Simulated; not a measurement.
# YPd2Si2, PBE: a self-consistent calculation at fixed positions

Program: an electronic-structure code (development build), plane waves with its own PAW datasets. The cell matches entry 1539347 of the Crystallography Open Database, at 0.972 times its volume per atom.

## Input

Lengths are in Å, energies in eV and positions fractional. Keys for the starting density, mixing and convergence are left out.

```yaml
crystal:
  lattice:
    - [0.0, 4.08675, 0.0]
    - [4.08675, 0.0, 0.0]
    - [2.043375, 2.043375, -4.875369]
  atoms:
    - { symbol: "Y", position: [0.0, 0.0, 0.0] }
    - { symbol: Pd, position: [0.75, 0.25, 0.5] }
    - { symbol: Pd, position: [0.25, 0.75, 0.5] }
    - { symbol: Si, position: [0.375, 0.375, 0.25] }
    - { symbol: Si, position: [0.625, 0.625, 0.75] }
kpoints:
  mp_grid: { grid: [5, 5, 4], shift: [0.0, 0.0, 0.0] }
magnetization:
  spin_polarized: false
scf:
  occupations: { method: fermi_dirac }
  lower_state_search: "off"
hamiltonian:
  pseudopotentials: { kind: paw }
  xc: pbe
basis:
  ecutwfc: 420
```

## Result

- Free energy: -19070.4887 eV per cell, -3814.0977 eV per atom (its zero depends on the PAW datasets)
- Energy extrapolated to zero smearing: -19070.4521 eV per cell
- Valence electrons: 55
- k-points at the start of the run: 33
- Spin: not polarised

Electrons near each atom are the smooth valence density's integral over a sphere (radii in Å: Y 1.40, Pd 1.40, Si 1.40). The spheres may overlap, only waves up to 11 Å⁻¹ are summed, and the values aren't ionic charges.

| Atom | Electrons |
|---|---|
| Y 1 | 8.88 |
| Pd 2 | 17.75 |
| Pd 3 | 17.75 |
| Si 4 | 3.89 |
| Si 5 | 3.89 |

Long-wave Fourier components of the smooth valence density, as its integral over the cell times exp(-iG·r), in electrons:

| h k l | d, Å | Re | Im |
|---|---|---|---|
| 0 0 1 | 4.875 | -22.2 | 0.00 |
| 0 1 0 | 3.769 | 4.03 | 0.00 |
| 0 1 1 | 3.769 | 4.03 | 0.00 |
| 1 0 0 | 3.769 | 4.03 | 0.00 |
| 1 0 1 | 3.769 | 4.03 | 0.00 |
| 1 1 1 | 2.890 | -15.7 | 0.00 |
| 1 -1 0 | 2.890 | -15.7 | 0.00 |
| 0 1 2 | 2.544 | 5.04 | 0.00 |
| 0 1 -1 | 2.544 | 5.04 | 0.00 |
| 1 0 2 | 2.544 | 5.04 | 0.00 |
| 1 0 -1 | 2.544 | 5.04 | 0.00 |
| 1 1 0 | 2.486 | 23.6 | 0.00 |
| 1 1 2 | 2.486 | 23.6 | 0.00 |
| 1 -1 1 | 2.486 | 23.6 | 0.00 |

This state isn't known to be the ground state.
